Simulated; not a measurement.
# Sc4Si8, PBE: a self-consistent calculation at fixed positions

Program: an electronic-structure code (development build), plane waves with its own PAW datasets. The cell is strained, with displaced atoms. It was generated, and needn't be a real material.

## Input

Lengths are in Å, energies in eV and positions fractional. Keys for the starting density, mixing and convergence are left out.

```yaml
crystal:
  lattice:
    - [1.597801, 3.089864, -3.982734]
    - [-3.67696, 6.112925, -0.281831]
    - [3.910499, -0.037523, 4.289509]
  atoms:
    - { symbol: Sc, position: [0.966344, 0.997955, 0.976296] }
    - { symbol: Sc, position: [0.978151, 0.515106, 0.032422] }
    - { symbol: Sc, position: [0.51904, 0.256418, 0.501419] }
    - { symbol: Sc, position: [0.520917, 0.762984, 0.523809] }
    - { symbol: Si, position: [0.424556, 0.126827, 0.900226] }
    - { symbol: Si, position: [0.402675, 0.630456, 0.917488] }
    - { symbol: Si, position: [0.904128, 0.388925, 0.396136] }
    - { symbol: Si, position: [0.930736, 0.875242, 0.446027] }
    - { symbol: Si, position: [0.128229, 0.128137, 0.597503] }
    - { symbol: Si, position: [0.101018, 0.626687, 0.611531] }
    - { symbol: Si, position: [0.605812, 0.357915, 0.107359] }
    - { symbol: Si, position: [0.58613, 0.865787, 0.073486] }
kpoints:
  mp_grid: { grid: [4, 3, 4], shift: [0.5, 0.5, 0.5] }
magnetization:
  spin_polarized: false
scf:
  occupations: { method: fermi_dirac }
  lower_state_search: "off"
hamiltonian:
  pseudopotentials: { kind: paw }
  xc: pbe
basis:
  ecutwfc: 420
```

## Result

- Free energy: -13625.6459 eV per cell, -1135.4705 eV per atom (its zero depends on the PAW datasets)
- Energy extrapolated to zero smearing: -13625.5495 eV per cell
- Valence electrons: 76
- k-points at the start of the run: 24
- Spin: not polarised

Electrons near each atom are the smooth valence density's integral over a sphere (radii in Å: Sc 1.40, Si 1.40). The spheres may overlap, only waves up to 11 Å⁻¹ are summed, and the values aren't ionic charges.

| Atom | Electrons |
|---|---|
| Sc 1 | 9.80 |
| Sc 2 | 9.73 |
| Sc 3 | 9.68 |
| Sc 4 | 9.77 |
| Si 5 | 4.58 |
| Si 6 | 4.41 |
| Si 7 | 4.45 |
| Si 8 | 4.14 |
| Si 9 | 4.29 |
| Si 10 | 4.54 |
| Si 11 | 4.54 |
| Si 12 | 4.19 |

Long-wave Fourier components of the smooth valence density, as its integral over the cell times exp(-iG·r), in electrons:

| h k l | d, Å | Re | Im |
|---|---|---|---|
| 0 1 0 | 6.343 | 0.41 | 1.14 |
| 0 0 1 | 5.195 | -0.08 | 1.74 |
| 1 0 0 | 4.748 | -0.46 | 4.61 |
| 0 1 -1 | 4.739 | 1.57 | -2.98 |
| 1 1 -1 | 4.458 | 0.53 | -0.73 |
| 1 1 0 | 4.433 | -0.77 | 1.60 |
| 1 0 -1 | 4.043 | 14.6 | 2.89 |
| 0 1 1 | 3.551 | -1.64 | 4.17 |
| 1 -1 0 | 3.380 | -0.82 | -0.93 |
| 1 2 -1 | 3.348 | 0.87 | 4.10 |
| 0 2 0 | 3.171 | -0.46 | 0.44 |
| 1 0 1 | 3.137 | 21.8 | -0.34 |
| 0 2 -1 | 3.135 | 20.1 | -1.53 |
| 1 2 0 | 3.055 | 20.3 | -1.60 |

This state isn't known to be the ground state.
